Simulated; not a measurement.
# RhMn3NO3ZrCa, PBE: a self-consistent calculation at fixed positions

Program: an electronic-structure code (development build), plane waves with its own PAW datasets. The cell is a stack of two films. It was generated, and needn't be a real material.

## Input

Lengths are in Å, energies in eV and positions fractional. Keys for the starting density, mixing and convergence are left out.

```yaml
crystal:
  lattice:
    - [3.86739, 0.043754, 0.037047]
    - [0.043754, 4.00984, -0.023762]
    - [0.080145, -0.051404, 9.007829]
  atoms:
    - { symbol: Rh, position: [0.315846, 0.962225, 0.123814] }
    - { symbol: Mn, position: [0.339812, 0.486876, 0.332208] }
    - { symbol: Mn, position: [0.815557, 0.997276, 0.33352] }
    - { symbol: Mn, position: [0.895394, 0.49331, 0.110232] }
    - { symbol: "N", position: [0.83659, 0.459348, 0.32886] }
    - { symbol: O, position: [0.94395, 0.064245, 0.594852] }
    - { symbol: O, position: [0.447146, 0.535832, 0.580495] }
    - { symbol: O, position: [0.500575, 0.067604, 0.825015] }
    - { symbol: Zr, position: [0.450418, 0.078184, 0.589872] }
    - { symbol: Ca, position: [0.979159, 0.593001, 0.816221] }
kpoints:
  mp_grid: { grid: [5, 5, 2], shift: [0.0, 0.5, 0.0] }
magnetization:
  spin_polarized: false
scf:
  occupations: { method: fermi_dirac }
  lower_state_search: "off"
hamiltonian:
  pseudopotentials: { kind: paw }
  xc: pbe
basis:
  ecutwfc: 420
```

## Result

- Free energy: -26187.8490 eV per cell, -2618.7849 eV per atom (its zero depends on the PAW datasets)
- Energy extrapolated to zero smearing: -26187.6665 eV per cell
- Valence electrons: 107
- k-points at the start of the run: 26
- Spin: not polarised

Electrons near each atom are the smooth valence density's integral over a sphere (radii in Å: Rh 1.40, Mn 1.40, N 1.02, O 0.95, Zr 1.40, Ca 1.40). The spheres may overlap, only waves up to 11 Å⁻¹ are summed, and the values aren't ionic charges.

| Atom | Electrons |
|---|---|
| Rh 1 | 16.03 |
| Mn 2 | 14.92 |
| Mn 3 | 14.84 |
| Mn 4 | 14.51 |
| N 5 | 5.00 |
| O 6 | 5.84 |
| O 7 | 5.81 |
| O 8 | 5.54 |
| Zr 9 | 11.14 |
| Ca 10 | 8.36 |

Long-wave Fourier components of the smooth valence density, as its integral over the cell times exp(-iG·r), in electrons:

| h k l | d, Å | Re | Im |
|---|---|---|---|
| 0 0 1 | 9.006 | -6.82 | -23.9 |
| 0 0 2 | 4.503 | -12.1 | -8.28 |
| 0 1 0 | 4.009 | 2.45 | -2.14 |
| 1 0 0 | 3.866 | -1.01 | -1.58 |
| 0 1 -1 | 3.679 | -4.90 | 1.66 |
| 0 1 1 | 3.646 | -2.49 | 11.6 |
| 1 0 1 | 3.577 | 9.83 | -7.03 |
| 1 0 -1 | 3.529 | 9.14 | 2.15 |
| 0 1 -2 | 3.012 | 2.90 | 6.16 |
| 0 0 3 | 3.002 | 3.33 | -3.78 |
| 0 1 2 | 2.977 | 1.55 | -9.03 |
| 1 0 2 | 2.961 | -11.3 | -0.70 |
| 1 0 -2 | 2.907 | 5.64 | -3.56 |
| 1 1 0 | 2.814 | -7.35 | 4.09 |

This state isn't known to be the ground state.
